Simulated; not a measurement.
# In2S, a composed functional: a self-consistent calculation at fixed positions

Program: an electronic-structure code (development build), plane waves with its own PAW datasets. The cell is a known structure type with other elements put in, then strained and with its atoms displaced. It was generated, and needn't be a real material.

## Input

Lengths are in Å, energies in eV and positions fractional. Keys for the starting density, mixing and convergence are left out.

```yaml
crystal:
  lattice:
    - [0.128411, 3.190395, 3.149002]
    - [3.340332, 0.159273, 3.11814]
    - [3.431645, 3.250847, 0.06796]
  atoms:
    - { symbol: In, position: [0.249456, 0.239644, 0.250652] }
    - { symbol: In, position: [0.736732, 0.73982, 0.763209] }
    - { symbol: S, position: [0.991047, 0.002218, 0.991857] }
kpoints:
  mp_grid: { grid: [5, 5, 5], shift: [0.0, 0.0, 0.5] }
magnetization:
  spin_polarized: false
scf:
  occupations: { method: fermi_dirac }
  lower_state_search: "off"
hamiltonian:
  pseudopotentials: { kind: paw }
  xc: { exchange: r2scan, correlation: pbesol }
basis:
  ecutwfc: 500
```

## Result

- Free energy: -12149.0955 eV per cell, -4049.6985 eV per atom (its zero depends on the PAW datasets)
- Energy extrapolated to zero smearing: -12149.0756 eV per cell
- Valence electrons: 32
- k-points at the start of the run: 63
- Spin: not polarised

Electrons near each atom are the smooth valence density's integral over a sphere (radii in Å: In 1.40, S 1.32). The spheres may overlap, only waves up to 11 Å⁻¹ are summed, and the values aren't ionic charges.

| Atom | Electrons |
|---|---|
| In 1 | 11.51 |
| In 2 | 11.52 |
| S 3 | 5.44 |

Long-wave Fourier components of the smooth valence density, as its integral over the cell times exp(-iG·r), in electrons:

| h k l | d, Å | Re | Im |
|---|---|---|---|
| 1 1 1 | 3.810 | 3.58 | 0.33 |
| 0 0 1 | 3.700 | 4.23 | 0.15 |
| 1 0 0 | 3.619 | 2.77 | 0.17 |
| 0 1 0 | 3.567 | 3.44 | -0.05 |
| 0 1 1 | 3.316 | -13.4 | -0.23 |
| 1 0 1 | 3.135 | -12.9 | 0.29 |
| 1 1 0 | 3.098 | -12.6 | -1.55 |
| 1 1 2 | 2.359 | 13.4 | 0.48 |
| 1 2 1 | 2.275 | 12.6 | 1.56 |
| 1 0 -1 | 2.253 | 12.4 | 0.97 |
| 2 1 1 | 2.239 | 12.3 | 1.39 |
| 1 -1 0 | 2.204 | 12.1 | -0.14 |
| 0 1 -1 | 2.170 | 11.7 | 1.06 |
| 1 2 2 | 2.027 | 1.18 | 0.14 |

This state isn't known to be the ground state.
